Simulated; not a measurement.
# Th4Ba4O12, PBE: a self-consistent calculation at fixed positions

Program: an electronic-structure code (development build), plane waves with its own PAW datasets. The cell is a crystal's, with a point defect. It was generated, and needn't be a real material.

## Input

Lengths are in Å, energies in eV and positions fractional. Keys for the starting density, mixing and convergence are left out.

```yaml
crystal:
  lattice:
    - [8.845362, 4.502257, -0.028733]
    - [-0.039375, 9.083265, 0.016045]
    - [-0.018378, 0.008022, 4.548075]
  atoms:
    - { symbol: Th, position: [0.011477, 0.992092, 0.983205] }
    - { symbol: Ba, position: [0.001662, 0.500182, 0.985865] }
    - { symbol: Ba, position: [0.496302, 0.251954, 0.010904] }
    - { symbol: Ba, position: [0.503626, 0.755554, 0.031336] }
    - { symbol: Th, position: [0.252934, 0.118892, 0.513362] }
    - { symbol: Th, position: [0.249026, 0.627989, 0.49034] }
    - { symbol: Th, position: [0.758223, 0.364877, 0.498173] }
    - { symbol: Ba, position: [0.75665, 0.86708, 0.498298] }
    - { symbol: O, position: [0.246188, 0.135183, 0.993884] }
    - { symbol: O, position: [0.250577, 0.624787, 0.997299] }
    - { symbol: O, position: [0.749926, 0.381492, 0.985335] }
    - { symbol: O, position: [0.746227, 0.875342, 0.987383] }
    - { symbol: O, position: [0.993691, 0.241434, 0.496275] }
    - { symbol: O, position: [0.002814, 0.754298, 0.499714] }
    - { symbol: O, position: [0.512726, 0.978367, 0.484627] }
    - { symbol: O, position: [0.493216, 0.503022, 0.517517] }
    - { symbol: O, position: [0.240358, 0.377928, 0.506762] }
    - { symbol: O, position: [0.251118, 0.879262, 0.485625] }
    - { symbol: O, position: [0.741953, 0.132845, 0.497708] }
    - { symbol: O, position: [0.744615, 0.618745, 0.499493] }
kpoints:
  mp_grid: { grid: [2, 3, 4], shift: [0.5, 0.5, 0.5] }
magnetization:
  spin_polarized: false
scf:
  occupations: { method: fermi_dirac, width: 0.0683 }
  lower_state_search: "off"
hamiltonian:
  pseudopotentials: { kind: paw }
  xc: pbe
basis:
  ecutwfc: 420
```

## Result

- Free energy: -83564.6449 eV per cell, -4178.2322 eV per atom (its zero depends on the PAW datasets)
- Energy extrapolated to zero smearing: -83564.5586 eV per cell
- Valence electrons: 160
- k-points at the start of the run: 12
- Spin: not polarised

Electrons near each atom are the smooth valence density's integral over a sphere (radii in Å: Th 1.40, Ba 1.40, O 0.95). The spheres may overlap, only waves up to 11 Å⁻¹ are summed, and the values aren't ionic charges.

| Atom | Electrons |
|---|---|
| Th 1 | 8.33 |
| Ba 2 | 7.29 |
| Ba 3 | 7.29 |
| Ba 4 | 7.30 |
| Th 5 | 8.94 |
| Th 6 | 9.02 |
| Th 7 | 9.08 |
| Ba 8 | 7.99 |
| O 9 | 5.69 |
| O 10 | 5.68 |
| O 11 | 5.67 |
| O 12 | 5.56 |
| O 13 | 5.75 |
| O 14 | 5.70 |
| O 15 | 5.68 |
| O 16 | 5.70 |
| O 17 | 5.67 |
| O 18 | 5.70 |
| O 19 | 5.65 |
| O 20 | 5.66 |

Long-wave Fourier components of the smooth valence density, as its integral over the cell times exp(-iG·r), in electrons:

| h k l | d, Å | Re | Im |
|---|---|---|---|
| 1 0 0 | 8.865 | 2.02 | -1.88 |
| 0 1 0 | 8.113 | 0.76 | 0.17 |
| 1 1 0 | 8.055 | 2.61 | -2.22 |
| 1 -1 0 | 4.973 | -0.21 | -0.14 |
| 2 1 0 | 4.934 | 3.67 | 0.14 |
| 0 0 1 | 4.548 | -25.2 | 0.52 |
| 1 2 0 | 4.542 | -24.7 | -1.92 |
| 2 0 0 | 4.432 | -24.8 | -1.85 |
| 1 0 -1 | 4.060 | 0.83 | -2.49 |
| 0 2 0 | 4.056 | -0.24 | 1.20 |
| 1 0 1 | 4.033 | 0.12 | 2.10 |
| 2 2 0 | 4.028 | 0.63 | 1.26 |
| 0 1 1 | 3.979 | 2.37 | -0.84 |
| 1 1 -1 | 3.961 | -0.86 | 1.12 |

This state isn't known to be the ground state.
